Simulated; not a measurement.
# Cu4Zn4, r2SCAN: a self-consistent calculation at fixed positions

Program: an electronic-structure code (development build), plane waves with its own PAW datasets. The cell is strained, with displaced atoms. It was generated, and needn't be a real material.

## Input

Lengths are in Å, energies in eV and positions fractional. Keys for the starting density, mixing and convergence are left out.

```yaml
crystal:
  lattice:
    - [5.94574, -0.017366, 0.01644]
    - [-0.017366, 5.886487, -0.050677]
    - [0.00822, -0.025338, 2.922954]
  atoms:
    - { symbol: Cu, position: [0.987894, 0.013614, 0.033969] }
    - { symbol: Cu, position: [0.950875, 0.519309, 0.85418] }
    - { symbol: Cu, position: [0.509728, 0.029244, 0.050607] }
    - { symbol: Cu, position: [0.520793, 0.510013, 0.061653] }
    - { symbol: Zn, position: [0.255778, 0.253924, 0.585159] }
    - { symbol: Zn, position: [0.218691, 0.734792, 0.617046] }
    - { symbol: Zn, position: [0.771844, 0.271818, 0.495506] }
    - { symbol: Zn, position: [0.751316, 0.744914, 0.412266] }
kpoints:
  mp_grid: { grid: [3, 3, 6], shift: [0.0, 0.0, 0.0] }
magnetization:
  spin_polarized: false
scf:
  occupations: { method: methfessel_paxton, width: 0.0258 }
  lower_state_search: "off"
hamiltonian:
  pseudopotentials: { kind: paw }
  xc: r2scan
basis:
  ecutwfc: 500
```

## Result

- Free energy: -39826.1499 eV per cell, -4978.2687 eV per atom (its zero depends on the PAW datasets)
- Energy extrapolated to zero smearing: -39826.1498 eV per cell
- Valence electrons: 124
- k-points at the start of the run: 28
- Spin: not polarised

Electrons near each atom are the smooth valence density's integral over a sphere (radii in Å: Cu 1.40, Zn 1.40). The spheres may overlap, only waves up to 11 Å⁻¹ are summed, and the values aren't ionic charges.

| Atom | Electrons |
|---|---|
| Cu 1 | 18.73 |
| Cu 2 | 19.26 |
| Cu 3 | 18.62 |
| Cu 4 | 18.84 |
| Zn 5 | 11.54 |
| Zn 6 | 11.47 |
| Zn 7 | 11.92 |
| Zn 8 | 11.78 |

Long-wave Fourier components of the smooth valence density, as its integral over the cell times exp(-iG·r), in electrons:

| h k l | d, Å | Re | Im |
|---|---|---|---|
| 1 0 0 | 5.946 | 2.58 | 10.2 |
| 0 1 0 | 5.886 | -3.31 | -1.44 |
| 1 -1 0 | 4.195 | 1.41 | -8.85 |
| 1 1 0 | 4.171 | -0.30 | -1.86 |
| 2 0 0 | 2.973 | 22.0 | 4.89 |
| 0 2 0 | 2.943 | 23.2 | -12.5 |
| 0 0 1 | 2.923 | 21.1 | 3.70 |
| 2 -1 0 | 2.660 | 0.04 | -2.73 |
| 2 1 0 | 2.647 | 9.46 | -5.12 |
| 1 -2 0 | 2.644 | -1.45 | 6.55 |
| 0 1 -1 | 2.636 | 6.60 | 13.5 |
| 1 2 0 | 2.631 | -3.40 | 8.82 |
| 1 0 1 | 2.629 | 5.03 | 21.7 |
| 1 0 -1 | 2.617 | -17.6 | -13.7 |

This state isn't known to be the ground state.
